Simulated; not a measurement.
# Sm3Ge, PBE: a self-consistent calculation at fixed positions

Program: an electronic-structure code (development build), plane waves with its own PAW datasets. The cell is a known structure type with other elements put in, then strained and with its atoms displaced. It was generated, and needn't be a real material.

## Input

Lengths are in Å, energies in eV and positions fractional. Keys for the starting density, mixing and convergence are left out.

```yaml
crystal:
  lattice:
    - [4.791164, 0.035086, -0.014985]
    - [0.035086, 4.863334, 0.042656]
    - [-0.014985, 0.042656, 4.837453]
  atoms:
    - { symbol: Sm, position: [0.069507, 0.481519, 0.509697] }
    - { symbol: Sm, position: [0.466664, 0.954287, 0.456085] }
    - { symbol: Sm, position: [0.467191, 0.501544, 0.017662] }
    - { symbol: Ge, position: [0.044668, 0.95293, 0.005764] }
kpoints:
  mp_grid: { grid: [4, 4, 4], shift: [0.5, 0.0, 0.5] }
magnetization:
  spin_polarized: false
scf:
  occupations: { method: fermi_dirac }
  lower_state_search: "off"
hamiltonian:
  pseudopotentials: { kind: paw }
  xc: pbe
basis:
  ecutwfc: 420
```

## Result

- Free energy: -29016.5830 eV per cell, -7254.1458 eV per atom (its zero depends on the PAW datasets)
- Energy extrapolated to zero smearing: -29015.6038 eV per cell
- Valence electrons: 62
- k-points at the start of the run: 32
- Spin: not polarised

Electrons near each atom are the smooth valence density's integral over a sphere (radii in Å: Sm 1.40, Ge 1.40). The spheres may overlap, only waves up to 11 Å⁻¹ are summed, and the values aren't ionic charges.

| Atom | Electrons |
|---|---|
| Sm 1 | 13.84 |
| Sm 2 | 13.84 |
| Sm 3 | 13.84 |
| Ge 4 | 12.82 |

Long-wave Fourier components of the smooth valence density, as its integral over the cell times exp(-iG·r), in electrons:

| h k l | d, Å | Re | Im |
|---|---|---|---|
| 0 1 0 | 4.862 | -1.22 | 5.71 |
| 0 0 1 | 4.837 | 0.14 | -4.41 |
| 1 0 0 | 4.791 | -1.35 | -13.6 |
| 0 1 1 | 3.460 | 1.98 | -0.82 |
| 1 1 0 | 3.438 | 2.30 | 0.53 |
| 1 0 -1 | 3.415 | 1.65 | -2.62 |
| 0 1 -1 | 3.399 | 0.10 | 3.99 |
| 1 0 1 | 3.393 | 0.33 | 5.03 |
| 1 -1 0 | 3.388 | 0.32 | 2.29 |
| 1 1 1 | 2.813 | 30.6 | 3.11 |
| 1 -1 -1 | 2.797 | 30.1 | -8.75 |
| 1 1 -1 | 2.792 | 32.5 | 2.60 |
| 1 -1 1 | 2.753 | 29.5 | -7.43 |
| 0 2 0 | 2.431 | 26.2 | 9.82 |

This state isn't known to be the ground state.
